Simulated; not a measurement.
# P4Mg2Si2C, PBEsol: a self-consistent calculation at fixed positions

Program: an electronic-structure code (development build), plane waves with its own PAW datasets. The cell is a crystal's, with a point defect. It was generated, and needn't be a real material.

## Input

Lengths are in Å, energies in eV and positions fractional. Keys for the starting density, mixing and convergence are left out.

```yaml
crystal:
  lattice:
    - [-0.063537, 5.882513, -0.047192]
    - [5.738386, -0.063537, -0.048222]
    - [2.87997, 2.951124, -5.204796]
  atoms:
    - { symbol: P, position: [0.385695, 0.406944, 0.723701] }
    - { symbol: P, position: [0.616883, 0.125863, 0.259299] }
    - { symbol: P, position: [0.859075, 0.838529, 0.762401] }
    - { symbol: P, position: [0.161018, 0.658167, 0.229344] }
    - { symbol: Mg, position: [0.502555, 0.485792, 0.00436] }
    - { symbol: Mg, position: [0.249571, 0.740878, 0.501913] }
    - { symbol: Si, position: [0.964101, 0.980378, 0.998294] }
    - { symbol: Si, position: [0.776026, 0.233857, 0.493443] }
    - { symbol: C, position: [0.014306, 0.497681, 0.01062] }
kpoints:
  mp_grid: { grid: [4, 4, 4], shift: [0.0, 0.5, 0.5] }
magnetization:
  spin_polarized: false
scf:
  occupations: { method: cold, width: 0.2789 }
  lower_state_search: "off"
hamiltonian:
  pseudopotentials: { kind: paw }
  xc: pbesol
basis:
  ecutwfc: 420
```

## Result

- Free energy: -8268.6923 eV per cell, -918.7436 eV per atom (its zero depends on the PAW datasets)
- Energy extrapolated to zero smearing: -8268.6949 eV per cell
- Valence electrons: 52
- k-points at the start of the run: 32
- Spin: not polarised

Electrons near each atom are the smooth valence density's integral over a sphere (radii in Å: P 1.39, Mg 1.40, Si 1.40, C 1.06). The spheres may overlap, only waves up to 11 Å⁻¹ are summed, and the values aren't ionic charges.

| Atom | Electrons |
|---|---|
| P 1 | 4.44 |
| P 2 | 4.56 |
| P 3 | 4.67 |
| P 4 | 4.46 |
| Mg 5 | 9.43 |
| Mg 6 | 9.50 |
| Si 7 | 3.09 |
| Si 8 | 3.11 |
| C 9 | 3.23 |

Long-wave Fourier components of the smooth valence density, as its integral over the cell times exp(-iG·r), in electrons:

| h k l | d, Å | Re | Im |
|---|---|---|---|
| 0 0 1 | 5.156 | 3.19 | -0.36 |
| 1 0 1 | 5.145 | -3.16 | 6.96 |
| 1 0 0 | 5.073 | -3.69 | -5.95 |
| 0 1 1 | 5.050 | -9.70 | -6.68 |
| 0 1 0 | 4.978 | -10.1 | 7.07 |
| 1 -1 0 | 4.153 | -2.87 | 0.52 |
| 1 1 1 | 4.062 | -3.10 | -0.26 |
| 1 -1 -1 | 3.235 | 14.4 | -9.37 |
| 1 -1 1 | 3.233 | 14.2 | 7.00 |
| 1 1 2 | 3.228 | 14.6 | -6.95 |
| 1 1 0 | 3.155 | 15.0 | 9.03 |
| 1 0 2 | 2.989 | -4.70 | -5.70 |
| 0 1 2 | 2.971 | -8.36 | 6.56 |
| 1 0 -1 | 2.947 | -3.36 | 6.13 |

This state isn't known to be the ground state.
